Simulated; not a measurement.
# HgN3O6, r2SCAN: a self-consistent calculation at fixed positions

Program: an electronic-structure code (development build), plane waves with its own PAW datasets. The cell is a crystal's, with a point defect. It was generated, and needn't be a real material.

## Input

Lengths are in Å, energies in eV and positions fractional. Keys for the starting density, mixing and convergence are left out.

```yaml
crystal:
  lattice:
    - [5.456847, 0.008034, -0.007566]
    - [0.008034, 5.443402, -0.012594]
    - [-0.007566, -0.012594, 5.4188]
  atoms:
    - { symbol: Hg, position: [0.519348, 0.483287, 0.510315] }
    - { symbol: "N", position: [0.023968, 0.480862, 0.510576] }
    - { symbol: "N", position: [0.487762, 0.003808, 0.510733] }
    - { symbol: "N", position: [0.498709, 0.49997, 0.006488] }
    - { symbol: O, position: [0.029441, 0.269418, 0.53408] }
    - { symbol: O, position: [0.990234, 0.758757, 0.483312] }
    - { symbol: O, position: [0.486492, 0.993667, 0.24595] }
    - { symbol: O, position: [0.495607, 0.990188, 0.755325] }
    - { symbol: O, position: [0.229386, 0.477957, 0.993621] }
    - { symbol: O, position: [0.774948, 0.493991, 0.991401] }
kpoints:
  mp_grid: { grid: [4, 4, 4], shift: [0.5, 0.0, 0.5] }
magnetization:
  spin_polarized: false
scf:
  occupations: { method: fermi_dirac, width: 0.0191 }
  lower_state_search: "off"
hamiltonian:
  pseudopotentials: { kind: paw }
  xc: r2scan
total_charge: -1
basis:
  ecutwfc: 500
```

## Result

- Free energy: -18361.7644 eV per cell, -1836.1764 eV per atom (its zero depends on the PAW datasets)
- Energy extrapolated to zero smearing: -18361.7549 eV per cell
- Valence electrons: 72
- k-points at the start of the run: 32
- Spin: not polarised

Electrons near each atom are the smooth valence density's integral over a sphere (radii in Å: Hg 1.40, N 1.02, O 0.95). The spheres may overlap, only waves up to 11 Å⁻¹ are summed, and the values aren't ionic charges.

| Atom | Electrons |
|---|---|
| Hg 1 | 18.56 |
| N 2 | 5.66 |
| N 3 | 5.20 |
| N 4 | 4.77 |
| O 5 | 6.05 |
| O 6 | 5.41 |
| O 7 | 5.51 |
| O 8 | 5.68 |
| O 9 | 5.49 |
| O 10 | 5.46 |

Long-wave Fourier components of the smooth valence density, as its integral over the cell times exp(-iG·r), in electrons:

| h k l | d, Å | Re | Im |
|---|---|---|---|
| 1 0 0 | 5.457 | -19.9 | -0.23 |
| 0 1 0 | 5.443 | -21.6 | -2.60 |
| 0 0 1 | 5.419 | -20.5 | 2.51 |
| 1 1 0 | 3.860 | -1.88 | -1.10 |
| 1 0 -1 | 3.850 | 2.87 | -0.22 |
| 0 1 -1 | 3.849 | 0.14 | 2.48 |
| 1 -1 0 | 3.848 | 1.23 | -2.72 |
| 1 0 1 | 3.840 | 2.46 | -0.57 |
| 0 1 1 | 3.831 | 3.37 | -0.32 |
| 1 1 -1 | 3.151 | -5.39 | -0.27 |
| 1 -1 1 | 3.139 | -6.65 | 2.91 |
| 1 1 1 | 3.136 | -2.78 | -0.48 |
| 1 -1 -1 | 3.135 | -3.57 | 2.49 |
| 2 0 0 | 2.728 | 27.2 | -3.02 |

This state isn't known to be the ground state.
